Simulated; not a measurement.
# Ca4Ge2Ga2N2, r2SCAN: a self-consistent calculation at fixed positions

Program: an electronic-structure code (development build), plane waves with its own PAW datasets. The cell is a known structure type with other elements put in, then strained and with its atoms displaced. It was generated, and needn't be a real material.

## Input

Lengths are in Å, energies in eV and positions fractional. Keys for the starting density, mixing and convergence are left out.

```yaml
crystal:
  lattice:
    - [6.938251, 0.12684, -0.148686]
    - [0.073665, 3.947549, -0.018986]
    - [-3.063991, -0.092455, 8.311506]
  atoms:
    - { symbol: Ca, position: [0.839604, 0.212878, 0.043408] }
    - { symbol: Ca, position: [0.194568, 0.781262, 0.948781] }
    - { symbol: Ca, position: [0.84763, 0.227741, 0.611186] }
    - { symbol: Ca, position: [0.197679, 0.80607, 0.394138] }
    - { symbol: Ge, position: [0.353373, 0.255294, 0.727302] }
    - { symbol: Ge, position: [0.64154, 0.80255, 0.28734] }
    - { symbol: Ga, position: [0.484599, 0.241364, 0.268829] }
    - { symbol: Ga, position: [0.520352, 0.740998, 0.743188] }
    - { symbol: "N", position: [0.178046, 0.201908, 0.166729] }
    - { symbol: "N", position: [0.808829, 0.733606, 0.806167] }
kpoints:
  mp_grid: { grid: [3, 5, 3], shift: [0.0, 0.0, 0.0] }
magnetization:
  spin_polarized: false
scf:
  occupations: { method: gaussian, width: 0.11 }
  lower_state_search: "off"
hamiltonian:
  pseudopotentials: { kind: paw }
  xc: r2scan
basis:
  ecutwfc: 500
```

## Result

- Free energy: -24247.8214 eV per cell, -2424.7821 eV per atom (its zero depends on the PAW datasets)
- Energy extrapolated to zero smearing: -24247.8214 eV per cell
- Valence electrons: 104
- k-points at the start of the run: 23
- Spin: not polarised

Electrons near each atom are the smooth valence density's integral over a sphere (radii in Å: Ca 1.40, Ge 1.40, Ga 1.40, N 1.02). The spheres may overlap, only waves up to 11 Å⁻¹ are summed, and the values aren't ionic charges.

| Atom | Electrons |
|---|---|
| Ca 1 | 8.49 |
| Ca 2 | 8.37 |
| Ca 3 | 8.35 |
| Ca 4 | 8.36 |
| Ge 5 | 13.23 |
| Ge 6 | 13.40 |
| Ga 7 | 12.70 |
| Ga 8 | 12.64 |
| N 9 | 4.76 |
| N 10 | 4.74 |

Long-wave Fourier components of the smooth valence density, as its integral over the cell times exp(-iG·r), in electrons:

| h k l | d, Å | Re | Im |
|---|---|---|---|
| 0 0 1 | 8.244 | 0.44 | 1.33 |
| 1 0 0 | 6.456 | -20.5 | -1.61 |
| 1 0 -1 | 6.329 | 3.36 | -2.18 |
| 1 0 1 | 4.367 | 11.2 | -0.08 |
| 1 0 -2 | 4.250 | 31.3 | 4.40 |
| 0 0 2 | 4.122 | -32.8 | 3.04 |
| 0 1 0 | 3.945 | 10.3 | -0.80 |
| 0 1 -1 | 3.571 | 1.92 | 6.51 |
| 0 1 1 | 3.547 | -2.20 | -7.64 |
| 2 0 -1 | 3.467 | 20.1 | 0.84 |
| 1 1 0 | 3.415 | -3.17 | -2.73 |
| 1 1 -1 | 3.405 | -3.29 | -1.87 |
| 1 -1 0 | 3.321 | 4.66 | 3.04 |
| 1 -1 -1 | 3.293 | 3.59 | -3.59 |

This state isn't known to be the ground state.
